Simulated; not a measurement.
# I2O4Sr2Bi2Be, r2SCAN: a self-consistent calculation at fixed positions

Program: an electronic-structure code (development build), plane waves with its own PAW datasets. The cell is a crystal's, with a point defect. It was generated, and needn't be a real material.

## Input

Lengths are in Å, energies in eV and positions fractional. Keys for the starting density, mixing and convergence are left out.

```yaml
crystal:
  lattice:
    - [5.821722, -0.066541, -0.006905]
    - [2.987542, -6.725847, -0.049652]
    - [0.006745, -0.039162, -5.813543]
  atoms:
    - { symbol: I, position: [0.72947, 0.534407, 0.770914] }
    - { symbol: I, position: [0.267938, 0.47014, 0.291188] }
    - { symbol: O, position: [0.21129, 0.007601, 0.985247] }
    - { symbol: O, position: [0.778074, 0.996127, 0.501462] }
    - { symbol: O, position: [0.762395, 0.013512, 0.014221] }
    - { symbol: O, position: [0.26258, 0.971747, 0.493429] }
    - { symbol: Sr, position: [0.413167, 0.161729, 0.753372] }
    - { symbol: Sr, position: [0.552569, 0.851827, 0.234407] }
    - { symbol: Bi, position: [0.075899, 0.877484, 0.801658] }
    - { symbol: Bi, position: [0.936021, 0.172514, 0.209042] }
    - { symbol: Be, position: [0.040881, 0.594535, 0.613687] }
kpoints:
  mp_grid: { grid: [4, 3, 3], shift: [0.0, 0.0, 0.0] }
magnetization:
  spin_polarized: false
scf:
  occupations: { method: tetrahedron }
  lower_state_search: "off"
hamiltonian:
  pseudopotentials: { kind: paw }
  xc: r2scan
basis:
  ecutwfc: 500
```

## Result

- Free energy: -49357.2455 eV per cell, -4487.0223 eV per atom (its zero depends on the PAW datasets)
- Valence electrons: 110
- k-points at the start of the run: 19
- Spin: not polarised

Electrons near each atom are the smooth valence density's integral over a sphere (radii in Å: I 1.40, O 0.95, Sr 1.40, Bi 1.40, Be 1.31). The spheres may overlap, only waves up to 11 Å⁻¹ are summed, and the values aren't ionic charges.

| Atom | Electrons |
|---|---|
| I 1 | 15.20 |
| I 2 | 15.19 |
| O 3 | 6.01 |
| O 4 | 5.60 |
| O 5 | 5.79 |
| O 6 | 5.68 |
| Sr 7 | 8.18 |
| Sr 8 | 8.27 |
| Bi 9 | 13.34 |
| Bi 10 | 12.84 |
| Be 11 | 2.11 |

Long-wave Fourier components of the smooth valence density, as its integral over the cell times exp(-iG·r), in electrons:

| h k l | d, Å | Re | Im |
|---|---|---|---|
| 0 1 0 | 6.691 | 16.4 | -1.08 |
| 0 0 1 | 5.813 | 4.70 | 1.01 |
| 1 1 0 | 5.383 | 7.80 | -3.64 |
| 1 0 0 | 5.293 | 8.02 | -2.53 |
| 0 1 1 | 4.418 | -4.64 | -0.01 |
| 0 1 -1 | 4.359 | 16.9 | -1.73 |
| 1 1 1 | 3.964 | 14.5 | -5.59 |
| 1 1 -1 | 3.935 | -3.71 | -6.68 |
| 1 0 -1 | 3.921 | 14.8 | 4.26 |
| 1 0 1 | 3.907 | -4.60 | 5.32 |
| 1 2 0 | 3.580 | 12.3 | -1.92 |
| 1 -1 0 | 3.502 | 9.24 | 0.53 |
| 0 2 0 | 3.345 | 31.1 | 1.31 |
| 1 2 1 | 3.065 | -41.8 | 9.36 |

This state isn't known to be the ground state.
